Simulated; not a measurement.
# Re2Ag2O8, a composed functional: a self-consistent calculation at fixed positions

Program: an electronic-structure code (development build), plane waves with its own PAW datasets. The cell is disordered. It was generated, and needn't be a real material.

## Input

Lengths are in Å, energies in eV and positions fractional. Keys for the starting density, mixing and convergence are left out.

```yaml
crystal:
  lattice:
    - [5.572592, 1.371789, -0.470383]
    - [-4.061756, 4.759346, 0.148218]
    - [0.209718, 0.563768, 5.713466]
  atoms:
    - { symbol: Re, position: [0.446805, 0.201157, 0.824536] }
    - { symbol: Re, position: [0.942255, 0.783713, 0.098801] }
    - { symbol: Ag, position: [0.346771, 0.390273, 0.305458] }
    - { symbol: Ag, position: [0.879679, 0.070762, 0.640525] }
    - { symbol: O, position: [0.938658, 0.38685, 0.969489] }
    - { symbol: O, position: [0.562142, 0.898532, 0.067441] }
    - { symbol: O, position: [0.48916, 0.612131, 0.903136] }
    - { symbol: O, position: [0.006846, 0.634929, 0.705896] }
    - { symbol: O, position: [0.39027, 0.802673, 0.675434] }
    - { symbol: O, position: [0.77601, 0.423361, 0.473695] }
    - { symbol: O, position: [0.325716, 0.787221, 0.340693] }
    - { symbol: O, position: [0.7318, 0.185662, 0.246494] }
kpoints:
  mp_grid: { grid: [4, 3, 3], shift: [0.0, 0.0, 0.0] }
magnetization:
  spin_polarized: false
scf:
  occupations: { method: fermi_dirac, width: 0.0846 }
  lower_state_search: "off"
hamiltonian:
  pseudopotentials: { kind: paw }
  xc: { exchange: r2scan, correlation: pbe }
basis:
  ecutwfc: 500
```

## Result

- Free energy: -41470.2727 eV per cell, -3455.8561 eV per atom (its zero depends on the PAW datasets)
- Energy extrapolated to zero smearing: -41470.1505 eV per cell
- Valence electrons: 116
- k-points at the start of the run: 19
- Spin: not polarised

Electrons near each atom are the smooth valence density's integral over a sphere (radii in Å: Re 1.40, Ag 1.40, O 0.95). The spheres may overlap, only waves up to 11 Å⁻¹ are summed, and the values aren't ionic charges.

| Atom | Electrons |
|---|---|
| Re 1 | 12.72 |
| Re 2 | 12.69 |
| Ag 3 | 17.72 |
| Ag 4 | 17.75 |
| O 5 | 5.25 |
| O 6 | 5.27 |
| O 7 | 5.34 |
| O 8 | 5.22 |
| O 9 | 5.25 |
| O 10 | 5.31 |
| O 11 | 5.26 |
| O 12 | 5.25 |

Long-wave Fourier components of the smooth valence density, as the integral over the cell of the density times exp(-iG·r), in electrons:

| h k l | d, Å | Re | Im |
|---|---|---|---|
| 0 0 1 | 5.729 | 1.88 | 2.14 |
| 0 1 0 | 5.578 | 1.22 | -7.25 |
| 1 0 0 | 5.145 | -3.88 | 3.87 |
| 1 -1 0 | 5.086 | 2.29 | 5.47 |
| 0 1 1 | 4.149 | 1.38 | 24.2 |
| 1 -1 -1 | 3.909 | 1.19 | -2.58 |
| 0 1 -1 | 3.860 | -2.32 | -4.55 |
| 1 0 1 | 3.851 | -11.8 | 7.36 |
| 1 0 -1 | 3.805 | 5.07 | -4.54 |
| 1 -1 1 | 3.706 | 0.18 | -17.0 |
| 1 1 0 | 3.144 | 9.71 | 18.6 |
| 1 -2 0 | 3.104 | -6.58 | 17.5 |
| 2 -1 0 | 2.878 | -5.50 | -11.4 |
| 0 0 2 | 2.864 | -13.5 | -3.24 |

This state isn't known to be the ground state.
